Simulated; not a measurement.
# Hg3Ca3As3, a composed functional: a self-consistent calculation at fixed positions

Program: an electronic-structure code (development build), plane waves with its own PAW datasets. The cell is a known structure type with other elements put in, at an estimated volume. It was generated, and needn't be a real material.

## Input

Lengths are in Å, energies in eV and positions fractional. Keys for the starting density, mixing and convergence are left out.

```yaml
crystal:
  lattice:
    - [7.408036, 0.0, 0.0]
    - [-3.704018, 6.415551, 0.0]
    - [0.0, 0.0, 4.390938]
  atoms:
    - { symbol: Hg, position: [0.2492, 0.0, 0.0] }
    - { symbol: Hg, position: [0.7508, 0.7508, 0.0] }
    - { symbol: Hg, position: [0.0, 0.2492, 0.0] }
    - { symbol: Ca, position: [0.5854, 0.0, 0.5] }
    - { symbol: Ca, position: [0.4146, 0.4146, 0.5] }
    - { symbol: Ca, position: [0.0, 0.5854, 0.5] }
    - { symbol: As, position: [0.3333, 0.6667, 0.0] }
    - { symbol: As, position: [0.6667, 0.3333, 0.0] }
    - { symbol: As, position: [0.0, 0.0, 0.5] }
kpoints:
  mp_grid: { grid: [2, 2, 3], shift: [0, 0, 0] }
magnetization:
  spin_polarized: false
scf:
  occupations: { method: fermi_dirac }
hamiltonian:
  pseudopotentials: { kind: paw }
  xc: { exchange: pbe, correlation: pbe, exx: { coeff: 0.094 } }
basis:
  ecutwfc: 420
```

## Result

The hybrid ran on the mesh above. Its free energy and density were then corrected to a 3×3×4 mesh, by adding the change that a PBE run showed between the two meshes.

- Free energy: -61467.3450 eV per cell, -6829.7050 eV per atom (its zero depends on the PAW datasets)
- Valence electrons: 135
- k-points at the start of the run: 6
- Spin: not polarised

Electrons near each atom are the smooth valence density's integral over a sphere (radii in Å: Hg 1.40, Ca 1.40, As 1.40). The spheres may overlap, only waves up to 11 Å⁻¹ are summed, and the values aren't ionic charges.

| Atom | Electrons |
|---|---|
| Hg 1 | 18.66 |
| Hg 2 | 18.66 |
| Hg 3 | 18.66 |
| Ca 4 | 8.42 |
| Ca 5 | 8.42 |
| Ca 6 | 8.42 |
| As 7 | 14.06 |
| As 8 | 14.06 |
| As 9 | 14.03 |

Long-wave Fourier components of the smooth valence density, as its integral over the cell times exp(-iG·r), in electrons:

| h k l | d, Å | Re | Im |
|---|---|---|---|
| 1 0 0 | 6.415 | 12.0 | 0.00 |
| 0 1 0 | 6.415 | 12.0 | 0.00 |
| 1 -1 0 | 6.415 | 11.9 | 0.00 |
| 0 0 1 | 4.391 | 38.3 | 0.00 |
| 1 1 0 | 3.704 | 11.8 | -16.4 |
| 2 -1 0 | 3.704 | 11.8 | 16.4 |
| 1 -2 0 | 3.704 | 11.8 | -16.4 |
| 0 1 1 | 3.623 | -3.47 | 0.00 |
| 0 1 -1 | 3.623 | -3.47 | 0.00 |
| 1 0 1 | 3.623 | -3.47 | 0.00 |
| 1 0 -1 | 3.623 | -3.47 | 0.00 |
| 1 -1 1 | 3.623 | -3.48 | 0.00 |
| 1 -1 -1 | 3.623 | -3.48 | 0.00 |
| 2 0 0 | 3.208 | -1.77 | 0.00 |

This state isn't known to be the ground state.
